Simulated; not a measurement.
# SnBe3, r2SCAN: a self-consistent calculation at fixed positions

Program: an electronic-structure code (development build), plane waves with its own PAW datasets. The cell is a known structure type with other elements put in, at an estimated volume. It was generated, and needn't be a real material.

## Input

Lengths are in Å, energies in eV and positions fractional. Keys for the starting density, mixing and convergence are left out.

```yaml
crystal:
  lattice:
    - [3.624361, 0.0, 0.0]
    - [0.0, 3.624361, 0.0]
    - [0.0, 0.0, 3.624361]
  atoms:
    - { symbol: Sn, position: [0.0, 0.0, 0.0] }
    - { symbol: Be, position: [0.0, 0.5, 0.5] }
    - { symbol: Be, position: [0.5, 0.0, 0.5] }
    - { symbol: Be, position: [0.5, 0.5, 0.0] }
kpoints:
  mp_grid: { grid: [5, 5, 5], shift: [0.5, 0.5, 0.5] }
magnetization:
  spin_polarized: false
scf:
  occupations: { method: fermi_dirac }
  lower_state_search: "off"
hamiltonian:
  pseudopotentials: { kind: paw }
  xc: r2scan
basis:
  ecutwfc: 500
```

## Result

- Free energy: -6316.1507 eV per cell, -1579.0377 eV per atom (its zero depends on the PAW datasets)
- Energy extrapolated to zero smearing: -6316.1336 eV per cell
- Valence electrons: 20
- k-points at the start of the run: 10
- Spin: not polarised

Electrons near each atom are the smooth valence density's integral over a sphere (radii in Å: Sn 1.40, Be 1.31). The spheres may overlap, only waves up to 11 Å⁻¹ are summed, and the values aren't ionic charges.

| Atom | Electrons |
|---|---|
| Sn 1 | 12.68 |
| Be 2 | 1.93 |
| Be 3 | 1.93 |
| Be 4 | 1.93 |

Long-wave Fourier components of the smooth valence density, as its integral over the cell times exp(-iG·r), in electrons:

| h k l | d, Å | Re | Im |
|---|---|---|---|
| 0 0 1 | 3.624 | 8.58 | 0.00 |
| 0 1 0 | 3.624 | 8.58 | 0.00 |
| 1 0 0 | 3.624 | 8.58 | 0.00 |
| 0 1 1 | 2.563 | 6.74 | 0.00 |
| 0 1 -1 | 2.563 | 6.74 | 0.00 |
| 1 0 1 | 2.563 | 6.74 | 0.00 |
| 1 0 -1 | 2.563 | 6.74 | 0.00 |
| 1 1 0 | 2.563 | 6.74 | 0.00 |
| 1 -1 0 | 2.563 | 6.74 | 0.00 |
| 1 1 1 | 2.092 | 5.68 | 0.00 |
| 1 1 -1 | 2.092 | 5.68 | 0.00 |
| 1 -1 1 | 2.092 | 5.68 | 0.00 |
| 1 -1 -1 | 2.092 | 5.68 | 0.00 |
| 0 0 2 | 1.812 | 4.30 | 0.00 |

This state isn't known to be the ground state.
